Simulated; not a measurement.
# N5Nb4, RPBE: a self-consistent calculation at fixed positions

Program: an electronic-structure code (development build), plane waves with its own PAW datasets. The cell is strained, with displaced atoms. It was generated, and needn't be a real material.

## Input

Lengths are in Å, energies in eV and positions fractional. Keys for the starting density, mixing and convergence are left out.

```yaml
crystal:
  lattice:
    - [-0.021923, -0.037124, 4.333474]
    - [3.472229, -3.531809, 2.178891]
    - [3.513416, 3.551073, -2.213948]
  atoms:
    - { symbol: "N", position: [0.501659, 0.000661, 0.999983] }
    - { symbol: "N", position: [0.305262, 0.807145, 0.399143] }
    - { symbol: "N", position: [0.099034, 0.597678, 0.802386] }
    - { symbol: "N", position: [0.692053, 0.195128, 0.599414] }
    - { symbol: "N", position: [0.904943, 0.396834, 0.200161] }
    - { symbol: Nb, position: [0.196663, 0.2028, 0.600884] }
    - { symbol: Nb, position: [0.400433, 0.399629, 0.19992] }
    - { symbol: Nb, position: [0.79336, 0.800681, 0.395276] }
    - { symbol: Nb, position: [0.608941, 0.603066, 0.812295] }
kpoints:
  mp_grid: { grid: [5, 4, 4], shift: [0.5, 0.5, 0.5] }
magnetization:
  spin_polarized: false
scf:
  occupations: { method: cold, width: 0.0211 }
  lower_state_search: "off"
hamiltonian:
  pseudopotentials: { kind: paw }
  xc: rpbe
basis:
  ecutwfc: 420
```

## Result

- Free energy: -20172.6793 eV per cell, -2241.4088 eV per atom (its zero depends on the PAW datasets)
- Energy extrapolated to zero smearing: -20172.6793 eV per cell
- Valence electrons: 77
- k-points at the start of the run: 40
- Spin: not polarised

Electrons near each atom are the smooth valence density's integral over a sphere (radii in Å: N 1.02, Nb 1.40). The spheres may overlap, only waves up to 11 Å⁻¹ are summed, and the values aren't ionic charges.

| Atom | Electrons |
|---|---|
| N 1 | 4.84 |
| N 2 | 4.96 |
| N 3 | 4.98 |
| N 4 | 4.97 |
| N 5 | 4.99 |
| Nb 6 | 11.60 |
| Nb 7 | 11.59 |
| Nb 8 | 11.59 |
| Nb 9 | 11.57 |

Long-wave Fourier components of the smooth valence density, as its integral over the cell times exp(-iG·r), in electrons:

| h k l | d, Å | Re | Im |
|---|---|---|---|
| 0 0 1 | 4.974 | -8.78 | -0.52 |
| 0 1 0 | 4.947 | -9.44 | -0.09 |
| 1 1 -1 | 3.719 | -7.65 | 0.17 |
| 1 0 -1 | 3.699 | -7.99 | -0.15 |
| 1 1 0 | 3.666 | -9.31 | -0.39 |
| 1 0 0 | 3.663 | -8.17 | 0.49 |
| 0 1 -1 | 3.522 | -8.50 | 0.55 |
| 0 1 1 | 3.493 | -8.09 | 0.56 |
| 1 1 -2 | 2.573 | -5.92 | -0.22 |
| 1 0 -2 | 2.561 | 7.46 | 0.62 |
| 1 2 -1 | 2.555 | 7.50 | -0.19 |
| 1 -1 -1 | 2.535 | -5.23 | -0.09 |
| 1 2 0 | 2.531 | -4.26 | -0.29 |
| 1 -1 0 | 2.529 | 7.31 | 0.34 |

This state isn't known to be the ground state.
